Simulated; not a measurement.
# Y2Hg2O6, ωPBEh: a self-consistent calculation at fixed positions

Program: an electronic-structure code (development build), plane waves with its own PAW datasets. The cell is a known structure type with other elements put in, then strained and with its atoms displaced. It was generated, and needn't be a real material.

## Input

Lengths are in Å, energies in eV and positions fractional. Keys for the starting density, mixing and convergence are left out.

```yaml
crystal:
  lattice:
    - [1.979826, 3.448233, -0.000946]
    - [-1.987437, 3.452627, -0.004609]
    - [0.010473, -0.009168, 11.235821]
  atoms:
    - { symbol: "Y", position: [0.9641, 0.953781, 0.989177] }
    - { symbol: "Y", position: [0.032724, 0.039452, 0.502413] }
    - { symbol: Hg, position: [0.335123, 0.381068, 0.250806] }
    - { symbol: Hg, position: [0.682383, 0.63993, 0.761102] }
    - { symbol: O, position: [0.013165, 0.006422, 0.24143] }
    - { symbol: O, position: [0.038582, 0.943506, 0.744284] }
    - { symbol: O, position: [0.337708, 0.328999, 0.061395] }
    - { symbol: O, position: [0.637178, 0.709915, 0.582834] }
    - { symbol: O, position: [0.314919, 0.343635, 0.426156] }
    - { symbol: O, position: [0.685779, 0.638929, 0.908727] }
kpoints:
  mp_grid: { grid: [3, 3, 1], shift: [0, 0, 0] }
magnetization:
  spin_polarized: false
scf:
  occupations: { method: fermi_dirac }
hamiltonian:
  pseudopotentials: { kind: paw }
  xc: wpbeh
basis:
  ecutwfc: 420
```

## Result

The hybrid ran on the mesh above. Its free energy and density were then corrected to a 5×5×2 mesh, by adding the change that a PBE run showed between the two meshes.

- Free energy: -38713.7654 eV per cell, -3871.3765 eV per atom (its zero depends on the PAW datasets)
- Valence electrons: 98
- k-points at the start of the run: 5
- Spin: not polarised

Electrons near each atom are the smooth valence density's integral over a sphere (radii in Å: Y 1.40, Hg 1.40, O 0.95). The spheres may overlap, only waves up to 11 Å⁻¹ are summed, and the values aren't ionic charges.

| Atom | Electrons |
|---|---|
| Y 1 | 8.72 |
| Y 2 | 8.69 |
| Hg 3 | 18.75 |
| Hg 4 | 19.58 |
| O 5 | 5.55 |
| O 6 | 5.55 |
| O 7 | 5.67 |
| O 8 | 5.71 |
| O 9 | 5.72 |
| O 10 | 6.06 |

Long-wave Fourier components of the smooth valence density, as its integral over the cell times exp(-iG·r), in electrons:

| h k l | d, Å | Re | Im |
|---|---|---|---|
| 0 0 1 | 11.236 | 1.33 | 2.03 |
| 0 0 2 | 5.618 | -16.0 | 3.18 |
| 0 0 3 | 3.745 | -2.83 | 2.43 |
| 1 1 0 | 3.450 | 1.19 | 1.41 |
| 0 1 0 | 3.443 | -7.29 | 3.04 |
| 1 0 0 | 3.436 | -1.02 | -1.28 |
| 1 1 -1 | 3.300 | -31.1 | 7.52 |
| 1 1 1 | 3.297 | 31.6 | 1.41 |
| 0 1 -1 | 3.294 | 27.1 | 1.17 |
| 0 1 1 | 3.289 | -30.7 | 3.66 |
| 1 0 1 | 3.287 | -30.3 | 4.95 |
| 1 0 -1 | 3.285 | 30.8 | 3.15 |
| 1 1 -2 | 2.942 | 1.68 | 1.91 |
| 0 1 -2 | 2.938 | 13.5 | 0.00 |

This state isn't known to be the ground state.
